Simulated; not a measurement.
# Pt2Ge2Mn2, PBE: a self-consistent calculation at fixed positions

Program: an electronic-structure code (development build), plane waves with its own PAW datasets. The cell is a known structure type with other elements put in, then strained and with its atoms displaced. It was generated, and needn't be a real material.

## Input

Lengths are in Å, energies in eV and positions fractional. Keys for the starting density, mixing and convergence are left out.

```yaml
crystal:
  lattice:
    - [3.721125, 0.012217, -0.007775]
    - [0.012217, 3.733109, -0.003415]
    - [-0.012452, -0.005469, 6.014875]
  atoms:
    - { symbol: Pt, position: [0.028296, 0.974973, 0.993451] }
    - { symbol: Pt, position: [0.457696, 0.498324, 0.992665] }
    - { symbol: Ge, position: [0.974852, 0.49712, 0.757404] }
    - { symbol: Ge, position: [0.508487, 0.008175, 0.25761] }
    - { symbol: Mn, position: [0.008054, 0.516494, 0.321205] }
    - { symbol: Mn, position: [0.502237, 0.021627, 0.666591] }
kpoints:
  mp_grid: { grid: [5, 5, 3], shift: [0.0, 0.0, 0.5] }
magnetization:
  spin_polarized: false
scf:
  occupations: { method: fermi_dirac }
  lower_state_search: "off"
hamiltonian:
  pseudopotentials: { kind: paw }
  xc: pbe
basis:
  ecutwfc: 420
```

## Result

- Free energy: -41430.1221 eV per cell, -6905.0203 eV per atom (its zero depends on the PAW datasets)
- Energy extrapolated to zero smearing: -41429.9517 eV per cell
- Valence electrons: 94
- k-points at the start of the run: 38
- Spin: not polarised

Electrons near each atom are the smooth valence density's integral over a sphere (radii in Å: Pt 1.40, Ge 1.40, Mn 1.40). The spheres may overlap, only waves up to 11 Å⁻¹ are summed, and the values aren't ionic charges.

| Atom | Electrons |
|---|---|
| Pt 1 | 17.81 |
| Pt 2 | 17.81 |
| Ge 3 | 13.95 |
| Ge 4 | 13.63 |
| Mn 5 | 14.52 |
| Mn 6 | 14.55 |

Long-wave Fourier components of the smooth valence density, as its integral over the cell times exp(-iG·r), in electrons:

| h k l | d, Å | Re | Im |
|---|---|---|---|
| 0 0 1 | 6.015 | 18.6 | 0.89 |
| 0 1 0 | 3.733 | -0.21 | 0.75 |
| 1 0 0 | 3.721 | 0.12 | -3.80 |
| 0 1 -1 | 3.174 | -3.69 | 3.00 |
| 1 0 -1 | 3.170 | 3.36 | -5.52 |
| 0 1 1 | 3.169 | 0.10 | 0.88 |
| 1 0 1 | 3.159 | 0.45 | -4.09 |
| 0 0 2 | 3.007 | -9.33 | 2.84 |
| 1 1 0 | 2.644 | -17.9 | 4.72 |
| 1 -1 0 | 2.627 | -18.6 | -3.63 |
| 1 1 -1 | 2.424 | 22.7 | -0.33 |
| 1 1 1 | 2.417 | 27.2 | 1.92 |
| 1 -1 -1 | 2.409 | 22.7 | -1.12 |
| 1 -1 1 | 2.406 | 26.1 | 1.18 |

This state isn't known to be the ground state.
